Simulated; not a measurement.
# RbDyCs2F6, PBE: a self-consistent calculation at fixed positions

Program: an electronic-structure code (development build), plane waves with its own PAW datasets. The cell is strained, with displaced atoms. It was generated, and needn't be a real material.

## Input

Lengths are in Å, energies in eV and positions fractional. Keys for the starting density, mixing and convergence are left out.

```yaml
crystal:
  lattice:
    - [0.006401, 4.91358, 4.90369]
    - [4.877731, 0.009935, 4.900156]
    - [4.883457, 4.915773, 0.004209]
  atoms:
    - { symbol: Rb, position: [0.508885, 0.511213, 0.502041] }
    - { symbol: Dy, position: [0.989103, 0.054127, 0.977276] }
    - { symbol: Cs, position: [0.222913, 0.211874, 0.292417] }
    - { symbol: Cs, position: [0.718568, 0.780415, 0.762312] }
    - { symbol: F, position: [0.813836, 0.200217, 0.230155] }
    - { symbol: F, position: [0.218221, 0.767068, 0.272591] }
    - { symbol: F, position: [0.241704, 0.754756, 0.773901] }
    - { symbol: F, position: [0.791541, 0.246098, 0.790257] }
    - { symbol: F, position: [0.196108, 0.25918, 0.747071] }
    - { symbol: F, position: [0.789566, 0.766662, 0.217423] }
kpoints:
  mp_grid: { grid: [3, 3, 3], shift: [0.0, 0.0, 0.0] }
magnetization:
  spin_polarized: false
scf:
  occupations: { method: gaussian, width: 0.1149 }
  lower_state_search: "off"
hamiltonian:
  pseudopotentials: { kind: paw }
  xc: pbe
basis:
  ecutwfc: 420
```

## Result

- Free energy: -30073.7051 eV per cell, -3007.3705 eV per atom (its zero depends on the PAW datasets)
- Energy extrapolated to zero smearing: -30073.6357 eV per cell
- Valence electrons: 89
- k-points at the start of the run: 14
- Spin: not polarised

Electrons near each atom are the smooth valence density's integral over a sphere (radii in Å: Rb 1.40, Dy 1.40, Cs 1.40, F 0.96). The spheres may overlap, only waves up to 11 Å⁻¹ are summed, and the values aren't ionic charges.

| Atom | Electrons |
|---|---|
| Rb 1 | 7.53 |
| Dy 2 | 18.40 |
| Cs 3 | 6.68 |
| Cs 4 | 6.67 |
| F 5 | 6.75 |
| F 6 | 6.66 |
| F 7 | 6.67 |
| F 8 | 6.79 |
| F 9 | 6.73 |
| F 10 | 6.66 |

Long-wave Fourier components of the smooth valence density, as its integral over the cell times exp(-iG·r), in electrons:

| h k l | d, Å | Re | Im |
|---|---|---|---|
| 1 1 1 | 5.661 | 15.4 | -1.82 |
| 0 0 1 | 5.654 | 12.3 | 2.51 |
| 1 0 0 | 5.651 | 19.7 | 0.91 |
| 0 1 0 | 5.646 | 15.1 | -4.51 |
| 1 0 1 | 4.910 | 24.3 | 5.17 |
| 1 1 0 | 4.900 | 24.6 | -8.30 |
| 0 1 1 | 4.877 | 24.5 | -6.31 |
| 2 1 1 | 3.471 | 17.2 | -0.80 |
| 0 1 -1 | 3.465 | 12.9 | -2.95 |
| 1 1 2 | 3.465 | 16.1 | 6.45 |
| 1 2 1 | 3.457 | 12.6 | -11.4 |
| 1 0 -1 | 3.457 | 15.5 | 5.91 |
| 1 -1 0 | 3.456 | 14.6 | 11.4 |
| 2 1 2 | 2.962 | 8.07 | 5.56 |

This state isn't known to be the ground state.
